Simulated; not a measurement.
# O3VCu, LDA +U: a self-consistent calculation at fixed positions

Program: an electronic-structure code (development build), plane waves with its own PAW datasets. The cell matches entry 1526340 of the Crystallography Open Database, at 1.012 times its volume per atom.

## Input

Lengths are in Å, energies in eV and positions fractional. Keys for the starting density, mixing and convergence are left out.

```yaml
crystal:
  lattice:
    - [4.983997, 0.0, 0.0]
    - [2.383416, 4.87162, 0.0]
    - [-2.415662, 1.15117, 4.146046]
  atoms:
    - { symbol: O, position: [0.3546, 0.2248, 0.9717] }
    - { symbol: V, position: [0.2087, 0.9368, 0.852] }
    - { symbol: O, position: [0.0112, 0.7636, 0.5628] }
    - { symbol: O, position: [0.2734, 0.7679, 0.2073] }
    - { symbol: Cu, position: [0.2214, 0.429, 0.3612] }
kpoints:
  mp_grid: { grid: [5, 4, 4], shift: [0.0, 0.5, 0.5] }
magnetization:
  spin_polarized: true
scf:
  occupations: { method: methfessel_paxton, width: 0.0105 }
hamiltonian:
  pseudopotentials: { kind: paw }
  xc: lda
  hubbard:
    projectors: all-electron-ortho-atomic
    sites:
      - { species: Cu, l: d, u_eff: 6.92 }
      - { species: V, l: d, u_eff: 5.92 }
    double_counting: amf
basis:
  ecutwfc: 420
```

## Result

- Free energy: -11076.9417 eV per cell, -2215.3883 eV per atom (its zero depends on the PAW datasets)
- Energy extrapolated to zero smearing: -11076.9417 eV per cell
- Valence electrons: 50
- k-points at the start of the run: 40
- Spin: collinear
- Total spin moment of the cell: about 0.0 μB

Electrons near each atom are the smooth valence density's integral over a sphere (radii in Å: O 0.95, V 1.40, Cu 1.40). The spheres may overlap, only waves up to 11 Å⁻¹ are summed, and the values aren't ionic charges. The spin moments are the program's own, from other spheres that don't overlap.

| Atom | Electrons | Spin moment, μB |
|---|---|---|
| O 1 | 5.41 | -0.08 |
| V 2 | 12.75 | -0.37 |
| O 3 | 5.51 | -0.06 |
| O 4 | 5.52 | -0.03 |
| Cu 5 | 17.70 | 0.82 |

Long-wave Fourier components of the smooth valence density, as the integral over the cell of the density times exp(-iG·r), in electrons:

| h k l | d, Å | Re | Im |
|---|---|---|---|
| 0 1 0 | 4.694 | -3.48 | 2.39 |
| 0 0 1 | 4.146 | -2.63 | -6.54 |
| 1 0 -1 | 4.106 | 0.07 | -2.77 |
| 1 1 0 | 4.106 | -2.10 | 11.6 |
| 1 0 0 | 3.762 | 6.40 | -33.6 |
| 1 1 -1 | 3.640 | -6.37 | -21.1 |
| 0 1 1 | 3.626 | 10.3 | 15.2 |
| 0 1 -1 | 2.762 | 16.5 | -16.2 |
| 1 -1 -1 | 2.732 | -19.8 | -13.1 |
| 1 2 0 | 2.685 | 17.4 | -1.52 |
| 1 1 1 | 2.503 | 14.6 | -6.75 |
| 2 1 -1 | 2.491 | -13.0 | -4.27 |
| 1 0 -2 | 2.467 | -18.1 | 3.54 |
| 1 -1 0 | 2.406 | 1.30 | -0.74 |

This state isn't known to be the ground state.
